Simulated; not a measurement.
# Zn2Au2S2, r2SCAN: a self-consistent calculation at fixed positions

Program: an electronic-structure code (development build), plane waves with its own PAW datasets. The cell is a known structure type with other elements put in, at an estimated volume. It was generated, and needn't be a real material.

## Input

Lengths are in Å, energies in eV and positions fractional. Keys for the starting density, mixing and convergence are left out.

```yaml
crystal:
  lattice:
    - [2.893207, 3.538175, 0.0]
    - [2.893207, -3.538175, 0.0]
    - [0.0, 0.0, -5.748936]
  atoms:
    - { symbol: Zn, position: [0.3753, 0.6247, 0.75] }
    - { symbol: Zn, position: [0.6247, 0.3753, 0.25] }
    - { symbol: Au, position: [0.0, 0.0, 0.0] }
    - { symbol: Au, position: [0.0, 0.0, 0.5] }
    - { symbol: S, position: [0.8, 0.2, 0.75] }
    - { symbol: S, position: [0.2, 0.8, 0.25] }
kpoints:
  mp_grid: { grid: [4, 4, 3], shift: [0.5, 0.5, 0.5] }
magnetization:
  spin_polarized: false
scf:
  occupations: { method: fermi_dirac }
  lower_state_search: "off"
hamiltonian:
  pseudopotentials: { kind: paw }
  xc: r2scan
basis:
  ecutwfc: 500
```

## Result

- Free energy: -34785.0073 eV per cell, -5797.5012 eV per atom (its zero depends on the PAW datasets)
- Energy extrapolated to zero smearing: -34784.9632 eV per cell
- Valence electrons: 74
- k-points at the start of the run: 12
- Spin: not polarised

Electrons near each atom are the smooth valence density's integral over a sphere (radii in Å: Zn 1.40, Au 1.40, S 1.32). The spheres may overlap, only waves up to 11 Å⁻¹ are summed, and the values aren't ionic charges.

| Atom | Electrons |
|---|---|
| Zn 1 | 10.81 |
| Zn 2 | 10.81 |
| Au 3 | 18.63 |
| Au 4 | 18.63 |
| S 5 | 6.34 |
| S 6 | 6.34 |

Long-wave Fourier components of the smooth valence density, as its integral over the cell times exp(-iG·r), in electrons:

| h k l | d, Å | Re | Im |
|---|---|---|---|
| 0 1 0 | 4.479 | 18.6 | 0.00 |
| 1 0 0 | 4.479 | 18.6 | 0.00 |
| 1 -1 0 | 3.538 | 21.1 | 0.00 |
| 0 1 1 | 3.534 | -6.56 | 0.00 |
| 0 1 -1 | 3.534 | 6.56 | 0.00 |
| 1 0 1 | 3.534 | 6.56 | 0.00 |
| 1 0 -1 | 3.534 | -6.56 | 0.00 |
| 1 -1 1 | 3.013 | -19.8 | 0.00 |
| 1 -1 -1 | 3.013 | 19.8 | 0.00 |
| 1 1 0 | 2.893 | 43.9 | 0.00 |
| 0 0 2 | 2.874 | 1.12 | 0.00 |
| 0 1 2 | 2.419 | 28.2 | 0.00 |
| 0 1 -2 | 2.419 | 28.2 | 0.00 |
| 1 0 2 | 2.419 | 28.2 | 0.00 |

This state isn't known to be the ground state.
